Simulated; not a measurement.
# Fe2Ni4S8, PBE: a self-consistent calculation at fixed positions

Program: an electronic-structure code (development build), plane waves with its own PAW datasets. The cell is strained, with displaced atoms. It was generated, and needn't be a real material.

## Input

Lengths are in Å, energies in eV and positions fractional. Keys for the starting density, mixing and convergence are left out.

```yaml
crystal:
  lattice:
    - [0.019263, 4.656873, 4.649214]
    - [4.654803, 0.02412, 4.644357]
    - [4.706692, 4.703904, -0.027768]
  atoms:
    - { symbol: Fe, position: [0.110621, 0.126689, 0.128174] }
    - { symbol: Fe, position: [0.868901, 0.880631, 0.883217] }
    - { symbol: Ni, position: [0.500953, 0.481277, 0.518098] }
    - { symbol: Ni, position: [0.001136, 0.507936, 0.507333] }
    - { symbol: Ni, position: [0.51015, 0.50297, 0.989744] }
    - { symbol: Ni, position: [0.492426, 0.99719, 0.505505] }
    - { symbol: S, position: [0.251886, 0.264333, 0.25776] }
    - { symbol: S, position: [0.296859, 0.732016, 0.751205] }
    - { symbol: S, position: [0.249919, 0.261649, 0.716881] }
    - { symbol: S, position: [0.732853, 0.27345, 0.761645] }
    - { symbol: S, position: [0.715509, 0.260753, 0.257278] }
    - { symbol: S, position: [0.748897, 0.735047, 0.738042] }
    - { symbol: S, position: [0.259467, 0.711592, 0.264633] }
    - { symbol: S, position: [0.732245, 0.742625, 0.265822] }
kpoints:
  mp_grid: { grid: [4, 4, 4], shift: [0.0, 0.5, 0.5] }
magnetization:
  spin_polarized: false
scf:
  occupations: { method: fermi_dirac }
  lower_state_search: "off"
hamiltonian:
  pseudopotentials: { kind: paw }
  xc: pbe
basis:
  ecutwfc: 420
```

## Result

- Free energy: -39540.6689 eV per cell, -2824.3335 eV per atom (its zero depends on the PAW datasets)
- Energy extrapolated to zero smearing: -39540.5342 eV per cell
- Valence electrons: 152
- k-points at the start of the run: 32
- Spin: not polarised

Electrons near each atom are the smooth valence density's integral over a sphere (radii in Å: Fe 1.40, Ni 1.38, S 1.32). The spheres may overlap, only waves up to 11 Å⁻¹ are summed, and the values aren't ionic charges.

| Atom | Electrons |
|---|---|
| Fe 1 | 16.14 |
| Fe 2 | 16.27 |
| Ni 3 | 18.25 |
| Ni 4 | 18.40 |
| Ni 5 | 18.57 |
| Ni 6 | 18.30 |
| S 7 | 5.46 |
| S 8 | 5.63 |
| S 9 | 5.62 |
| S 10 | 5.66 |
| S 11 | 5.60 |
| S 12 | 5.61 |
| S 13 | 5.54 |
| S 14 | 5.52 |

Long-wave Fourier components of the smooth valence density, as its integral over the cell times exp(-iG·r), in electrons:

| h k l | d, Å | Re | Im |
|---|---|---|---|
| 0 0 1 | 5.437 | -14.3 | 3.40 |
| 1 1 1 | 5.394 | 17.6 | -1.55 |
| 1 0 0 | 5.365 | -15.6 | 1.62 |
| 0 1 0 | 5.357 | -16.0 | -1.07 |
| 0 1 1 | 4.671 | 0.69 | -2.00 |
| 1 0 1 | 4.668 | 0.80 | -0.04 |
| 1 1 0 | 4.660 | 0.87 | 0.49 |
| 1 1 2 | 3.327 | -24.2 | 3.97 |
| 1 0 -1 | 3.311 | 24.2 | 7.04 |
| 0 1 -1 | 3.306 | 24.0 | 3.84 |
| 2 1 1 | 3.290 | -24.3 | -4.69 |
| 1 2 1 | 3.288 | -24.2 | 5.36 |
| 1 -1 0 | 3.277 | 24.2 | -0.42 |
| 0 1 2 | 2.834 | -39.7 | 2.44 |

This state isn't known to be the ground state.
